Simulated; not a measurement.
# YAg4Sb2, PBE: a self-consistent calculation at fixed positions

Program: an electronic-structure code (development build), plane waves with its own PAW datasets. The cell is a known structure type with other elements put in, then strained and with its atoms displaced. It was generated, and needn't be a real material.

## Input

Lengths are in Å, energies in eV and positions fractional. Keys for the starting density, mixing and convergence are left out.

```yaml
crystal:
  lattice:
    - [4.64918, 0.000911, 0.006134]
    - [-2.323801, 4.030649, 0.001537]
    - [0.01027, -2.678043, 8.17873]
  atoms:
    - { symbol: "Y", position: [0.994565, 0.996978, 0.008756] }
    - { symbol: Ag, position: [0.12269, 0.284495, 0.426674] }
    - { symbol: Ag, position: [0.84625, 0.73219, 0.582899] }
    - { symbol: Ag, position: [0.431057, 0.859679, 0.295057] }
    - { symbol: Ag, position: [0.549252, 0.110125, 0.683126] }
    - { symbol: Sb, position: [0.254567, 0.503078, 0.75369] }
    - { symbol: Sb, position: [0.741668, 0.480142, 0.243663] }
kpoints:
  mp_grid: { grid: [5, 5, 3], shift: [0.0, 0.5, 0.0] }
magnetization:
  spin_polarized: false
scf:
  occupations: { method: cold, width: 0.0144 }
  lower_state_search: "off"
hamiltonian:
  pseudopotentials: { kind: paw }
  xc: pbe
basis:
  ecutwfc: 420
```

## Result

- Free energy: -47181.1130 eV per cell, -6740.1590 eV per atom (its zero depends on the PAW datasets)
- Energy extrapolated to zero smearing: -47181.1131 eV per cell
- Valence electrons: 117
- k-points at the start of the run: 38
- Spin: not polarised

Electrons near each atom are the smooth valence density's integral over a sphere (radii in Å: Y 1.40, Ag 1.40, Sb 1.40). The spheres may overlap, only waves up to 11 Å⁻¹ are summed, and the values aren't ionic charges.

| Atom | Electrons |
|---|---|
| Y 1 | 8.72 |
| Ag 2 | 18.13 |
| Ag 3 | 18.14 |
| Ag 4 | 18.18 |
| Ag 5 | 18.17 |
| Sb 6 | 13.24 |
| Sb 7 | 13.24 |

Long-wave Fourier components of the smooth valence density, as its integral over the cell times exp(-iG·r), in electrons:

| h k l | d, Å | Re | Im |
|---|---|---|---|
| 0 0 1 | 8.182 | -33.2 | -0.41 |
| 0 0 2 | 4.091 | -21.0 | -5.29 |
| 1 0 0 | 3.977 | -2.69 | 0.38 |
| 0 1 -1 | 3.976 | -1.29 | -0.57 |
| 1 -1 0 | 3.973 | -2.11 | 3.91 |
| 0 1 0 | 3.832 | 1.25 | 1.22 |
| 1 -1 1 | 3.827 | -0.48 | 0.41 |
| 1 0 -1 | 3.823 | -1.39 | -0.40 |
| 1 0 1 | 3.373 | -0.64 | -1.53 |
| 0 1 -2 | 3.366 | -1.86 | 1.37 |
| 1 -1 -1 | 3.365 | -1.53 | -4.90 |
| 0 1 1 | 3.119 | 5.94 | 2.15 |
| 1 -1 2 | 3.115 | 8.93 | 0.05 |
| 1 0 -2 | 3.109 | 10.1 | -1.27 |

This state isn't known to be the ground state.
